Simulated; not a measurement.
# Bi4Pd2Sr2, PBE: a self-consistent calculation at fixed positions

Program: an electronic-structure code (development build), plane waves with its own PAW datasets. The cell is a known structure type with other elements put in, then strained and with its atoms displaced. It was generated, and needn't be a real material.

## Input

Lengths are in Å, energies in eV and positions fractional. Keys for the starting density, mixing and convergence are left out.

```yaml
crystal:
  lattice:
    - [4.632167, -0.003326, 0.001039]
    - [2.320155, -5.607215, 0.019577]
    - [-0.001884, 0.028212, -8.343034]
  atoms:
    - { symbol: Bi, position: [0.155139, 0.717327, 0.445971] }
    - { symbol: Bi, position: [0.878779, 0.291264, 0.946894] }
    - { symbol: Bi, position: [0.824323, 0.313451, 0.545057] }
    - { symbol: Bi, position: [0.1594, 0.6847, 0.049553] }
    - { symbol: Pd, position: [0.280009, 0.424677, 0.751242] }
    - { symbol: Pd, position: [0.727947, 0.569466, 0.251429] }
    - { symbol: Sr, position: [0.426292, 0.122663, 0.243206] }
    - { symbol: Sr, position: [0.573377, 0.873102, 0.753109] }
kpoints:
  mp_grid: { grid: [4, 3, 2], shift: [0.5, 0.5, 0.0] }
magnetization:
  spin_polarized: false
scf:
  occupations: { method: cold, width: 0.2843 }
  lower_state_search: "off"
hamiltonian:
  pseudopotentials: { kind: paw }
  xc: pbe
basis:
  ecutwfc: 420
```

## Result

- Free energy: -70624.3224 eV per cell, -8828.0403 eV per atom (its zero depends on the PAW datasets)
- Energy extrapolated to zero smearing: -70624.3246 eV per cell
- Valence electrons: 116
- k-points at the start of the run: 12
- Spin: not polarised

Electrons near each atom are the smooth valence density's integral over a sphere (radii in Å: Bi 1.40, Pd 1.40, Sr 1.40). The spheres may overlap, only waves up to 11 Å⁻¹ are summed, and the values aren't ionic charges.

| Atom | Electrons |
|---|---|
| Bi 1 | 12.88 |
| Bi 2 | 12.90 |
| Bi 3 | 12.89 |
| Bi 4 | 12.90 |
| Pd 5 | 17.28 |
| Pd 6 | 17.28 |
| Sr 7 | 8.05 |
| Sr 8 | 8.04 |

Long-wave Fourier components of the smooth valence density, as its integral over the cell times exp(-iG·r), in electrons:

| h k l | d, Å | Re | Im |
|---|---|---|---|
| 0 0 1 | 8.343 | 0.44 | -0.44 |
| 0 1 0 | 5.606 | -32.9 | -0.29 |
| 0 1 -1 | 4.668 | -17.0 | -1.18 |
| 0 1 1 | 4.638 | 16.3 | -1.01 |
| 1 1 0 | 4.283 | 4.93 | -1.08 |
| 1 0 0 | 4.279 | 8.06 | -0.82 |
| 0 0 2 | 4.171 | -7.50 | 1.51 |
| 1 1 -1 | 3.815 | 9.55 | 0.82 |
| 1 0 1 | 3.811 | 13.8 | -3.10 |
| 1 1 1 | 3.806 | -16.0 | 0.01 |
| 1 0 -1 | 3.804 | -9.88 | -1.94 |
| 0 1 -2 | 3.357 | 6.78 | -0.76 |
| 0 1 2 | 3.336 | 6.28 | 0.85 |
| 1 1 -2 | 2.993 | 29.0 | -1.27 |

This state isn't known to be the ground state.
